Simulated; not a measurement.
# Co3Ga3, PBE: a self-consistent calculation at fixed positions

Program: an electronic-structure code (development build), plane waves with its own PAW datasets. The cell is a slab in vacuum. It was generated, and needn't be a real material.

## Input

Lengths are in Å, energies in eV and positions fractional. Keys for the starting density, mixing and convergence are left out.

```yaml
crystal:
  lattice:
    - [2.827073, 0.0, 0.0]
    - [0.01077, -2.837179, 0.0]
    - [0.0, 0.0, 24.23312832]
  atoms:
    - { symbol: Co, position: [0.135863, 0.979882, 0.3507595] }
    - { symbol: Co, position: [0.952285, 0.040466, 0.48021924] }
    - { symbol: Co, position: [0.960124, 0.063394, 0.5854683] }
    - { symbol: Ga, position: [0.524427, 0.507044, 0.41921891] }
    - { symbol: Ga, position: [0.482561, 0.484991, 0.54180317] }
    - { symbol: Ga, position: [0.488937, 0.513707, 0.6492405] }
kpoints:
  mp_grid: { grid: [6, 6, 1], shift: [0.5, 0.0, 0.0] }
magnetization:
  spin_polarized: false
scf:
  occupations: { method: fermi_dirac }
  lower_state_search: "off"
hamiltonian:
  pseudopotentials: { kind: paw }
  xc: pbe
efield:
  axis: 3
  dipole_correction: true
basis:
  ecutwfc: 420
```

## Result

- Free energy: -26725.2052 eV per cell, -4454.2009 eV per atom (its zero depends on the PAW datasets)
- Energy extrapolated to zero smearing: -26725.0661 eV per cell
- Valence electrons: 90
- k-points at the start of the run: 18
- Spin: not polarised

Electrons near each atom are the smooth valence density's integral over a sphere (radii in Å: Co 1.39, Ga 1.40). The spheres may overlap, only waves up to 11 Å⁻¹ are summed, and the values aren't ionic charges.

| Atom | Electrons |
|---|---|
| Co 1 | 16.25 |
| Co 2 | 17.03 |
| Co 3 | 17.48 |
| Ga 4 | 12.36 |
| Ga 5 | 13.06 |
| Ga 6 | 12.07 |

Long-wave Fourier components of the smooth valence density, as its integral over the cell times exp(-iG·r), in electrons:

| h k l | d, Å | Re | Im |
|---|---|---|---|
| 0 0 1 | 24.233 | -72.7 | 0.40 |
| 0 0 2 | 12.117 | 32.9 | -2.31 |
| 0 0 3 | 8.078 | 3.21 | 5.46 |
| 0 0 4 | 6.058 | -16.6 | -7.61 |
| 0 0 5 | 4.847 | 8.27 | 6.27 |
| 0 0 6 | 4.039 | 5.27 | -1.01 |
| 0 0 7 | 3.462 | -8.52 | -5.77 |
| 0 0 8 | 3.029 | -0.72 | 10.5 |
| 0 1 0 | 2.837 | 8.98 | -6.09 |
| 1 0 0 | 2.827 | 5.41 | -2.68 |
| 0 1 1 | 2.818 | -4.22 | -4.05 |
| 0 1 -1 | 2.818 | -10.4 | 16.7 |
| 1 0 1 | 2.808 | -12.4 | -7.49 |
| 1 0 -1 | 2.808 | 1.74 | 6.11 |

This state isn't known to be the ground state.
